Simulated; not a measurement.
# B2Ni8La2, r2SCAN: a self-consistent calculation at fixed positions

Program: an electronic-structure code (development build), plane waves with its own PAW datasets. The cell is strained, with displaced atoms. It was generated, and needn't be a real material.

## Input

Lengths are in Å, energies in eV and positions fractional. Keys for the starting density, mixing and convergence are left out.

```yaml
crystal:
  lattice:
    - [2.614353, 4.5288, 0.000693]
    - [-2.613185, 4.528132, 0.004163]
    - [-0.004666, 0.003771, 7.054071]
  atoms:
    - { symbol: B, position: [0.315899, 0.375841, 0.520358] }
    - { symbol: B, position: [0.671158, 0.677732, 0.50615] }
    - { symbol: Ni, position: [0.498364, 0.453315, 0.234565] }
    - { symbol: Ni, position: [0.527522, 0.992769, 0.211096] }
    - { symbol: Ni, position: [0.995369, 0.471663, 0.270006] }
    - { symbol: Ni, position: [0.02512, 0.477402, 0.732861] }
    - { symbol: Ni, position: [0.522849, 0.955166, 0.755618] }
    - { symbol: Ni, position: [0.457685, 0.492124, 0.741848] }
    - { symbol: Ni, position: [0.356685, 0.256601, 0.007353] }
    - { symbol: Ni, position: [0.651204, 0.672739, 0.03715] }
    - { symbol: La, position: [0.019408, 0.977558, 0.513342] }
    - { symbol: La, position: [0.993814, 0.004022, 0.019748] }
kpoints:
  mp_grid: { grid: [4, 4, 3], shift: [0.0, 0.0, 0.0] }
magnetization:
  spin_polarized: false
scf:
  occupations: { method: methfessel_paxton, width: 0.0148 }
  lower_state_search: "off"
hamiltonian:
  pseudopotentials: { kind: paw }
  xc: r2scan
basis:
  ecutwfc: 500
```

## Result

- Free energy: -59602.8355 eV per cell, -4966.9030 eV per atom (its zero depends on the PAW datasets)
- Energy extrapolated to zero smearing: -59602.8354 eV per cell
- Valence electrons: 172
- k-points at the start of the run: 26
- Spin: not polarised

Electrons near each atom are the smooth valence density's integral over a sphere (radii in Å: B 1.15, Ni 1.38, La 1.40). The spheres may overlap, only waves up to 11 Å⁻¹ are summed, and the values aren't ionic charges.

| Atom | Electrons |
|---|---|
| B 1 | 2.70 |
| B 2 | 2.48 |
| Ni 3 | 17.94 |
| Ni 4 | 18.93 |
| Ni 5 | 17.86 |
| Ni 6 | 17.92 |
| Ni 7 | 17.87 |
| Ni 8 | 17.92 |
| Ni 9 | 18.72 |
| Ni 10 | 18.51 |
| La 11 | 8.28 |
| La 12 | 8.33 |

Long-wave Fourier components of the smooth valence density, as its integral over the cell times exp(-iG·r), in electrons:

| h k l | d, Å | Re | Im |
|---|---|---|---|
| 0 0 1 | 7.054 | 29.9 | -4.06 |
| 1 1 0 | 4.529 | -40.1 | 3.15 |
| 1 0 0 | 4.528 | -38.3 | -1.53 |
| 0 1 0 | 4.527 | -28.2 | -5.89 |
| 0 1 1 | 3.813 | -3.57 | -2.57 |
| 1 1 1 | 3.813 | -18.6 | -1.63 |
| 1 0 -1 | 3.812 | -34.1 | 0.29 |
| 1 0 1 | 3.809 | -15.0 | 4.10 |
| 1 1 -1 | 3.809 | -13.8 | -3.53 |
| 0 1 -1 | 3.807 | 6.99 | -3.22 |
| 0 0 2 | 3.527 | -43.8 | -20.4 |
| 0 1 2 | 2.784 | 29.3 | 1.96 |
| 1 1 2 | 2.784 | 14.2 | -3.50 |
| 1 0 -2 | 2.783 | 11.7 | -12.1 |

This state isn't known to be the ground state.
